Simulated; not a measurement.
# Si3Pt9Li3, PBE: a self-consistent calculation at fixed positions

Program: an electronic-structure code (development build), plane waves with its own PAW datasets. The cell is disordered. It was generated, and needn't be a real material.

## Input

Lengths are in Å, energies in eV and positions fractional. Keys for the starting density, mixing and convergence are left out.

```yaml
crystal:
  lattice:
    - [7.011951, 0.430503, -0.032825]
    - [-0.303341, 5.915288, 0.153359]
    - [0.946852, 0.596887, 5.933007]
  atoms:
    - { symbol: Si, position: [0.151156, 0.670257, 0.659463] }
    - { symbol: Si, position: [0.449604, 0.252606, 0.596474] }
    - { symbol: Si, position: [0.691828, 0.933292, 0.340107] }
    - { symbol: Pt, position: [0.961203, 0.910958, 0.918016] }
    - { symbol: Pt, position: [0.25598, 0.445201, 0.343872] }
    - { symbol: Pt, position: [0.33751, 0.926664, 0.343315] }
    - { symbol: Pt, position: [0.490793, 0.862859, 0.724974] }
    - { symbol: Pt, position: [0.881757, 0.428906, 0.87967] }
    - { symbol: Pt, position: [0.698467, 0.549128, 0.538818] }
    - { symbol: Li, position: [0.611758, 0.624025, 0.134774] }
    - { symbol: Li, position: [0.004112, 0.752692, 0.320074] }
    - { symbol: Li, position: [0.798432, 0.137451, 0.617346] }
    - { symbol: Pt, position: [0.587501, 0.135013, 0.006535] }
    - { symbol: Pt, position: [0.000946, 0.187064, 0.220628] }
    - { symbol: Pt, position: [0.358039, 0.471416, 0.914335] }
kpoints:
  mp_grid: { grid: [3, 3, 3], shift: [0.5, 0.5, 0.5] }
magnetization:
  spin_polarized: false
scf:
  occupations: { method: fermi_dirac }
  lower_state_search: "off"
hamiltonian:
  pseudopotentials: { kind: paw }
  xc: pbe
basis:
  ecutwfc: 420
```

## Result

- Free energy: -115231.8174 eV per cell, -7682.1212 eV per atom (its zero depends on the PAW datasets)
- Energy extrapolated to zero smearing: -115231.6984 eV per cell
- Valence electrons: 183
- k-points at the start of the run: 14
- Spin: not polarised

Electrons near each atom are the smooth valence density's integral over a sphere (radii in Å: Si 1.40, Pt 1.40, Li 1.40). The spheres may overlap, only waves up to 11 Å⁻¹ are summed, and the values aren't ionic charges.

| Atom | Electrons |
|---|---|
| Si 1 | 3.64 |
| Si 2 | 3.69 |
| Si 3 | 3.70 |
| Pt 4 | 16.88 |
| Pt 5 | 17.09 |
| Pt 6 | 17.02 |
| Pt 7 | 17.21 |
| Pt 8 | 16.99 |
| Pt 9 | 17.09 |
| Li 10 | 3.04 |
| Li 11 | 3.33 |
| Li 12 | 3.40 |
| Pt 13 | 17.10 |
| Pt 14 | 16.95 |
| Pt 15 | 17.14 |

Long-wave Fourier components of the smooth valence density, as its integral over the cell times exp(-iG·r), in electrons:

| h k l | d, Å | Re | Im |
|---|---|---|---|
| 1 0 0 | 6.937 | -11.3 | -1.35 |
| 0 0 1 | 5.922 | 15.3 | 2.77 |
| 0 1 0 | 5.885 | -4.20 | -5.89 |
| 1 0 1 | 4.902 | -11.3 | -2.91 |
| 1 -1 0 | 4.506 | -5.86 | 13.7 |
| 1 1 0 | 4.469 | 1.59 | -9.23 |
| 0 1 1 | 4.439 | -7.99 | -27.7 |
| 1 0 -1 | 4.189 | 34.6 | 20.9 |
| 0 1 -1 | 3.951 | 24.3 | -8.01 |
| 1 1 1 | 3.945 | 9.55 | 27.4 |
| 1 -1 1 | 3.610 | 7.17 | -1.93 |
| 1 -1 -1 | 3.563 | -9.59 | 11.9 |
| 2 0 0 | 3.468 | 11.9 | 22.2 |
| 1 1 -1 | 3.280 | 11.9 | 27.7 |

This state isn't known to be the ground state.
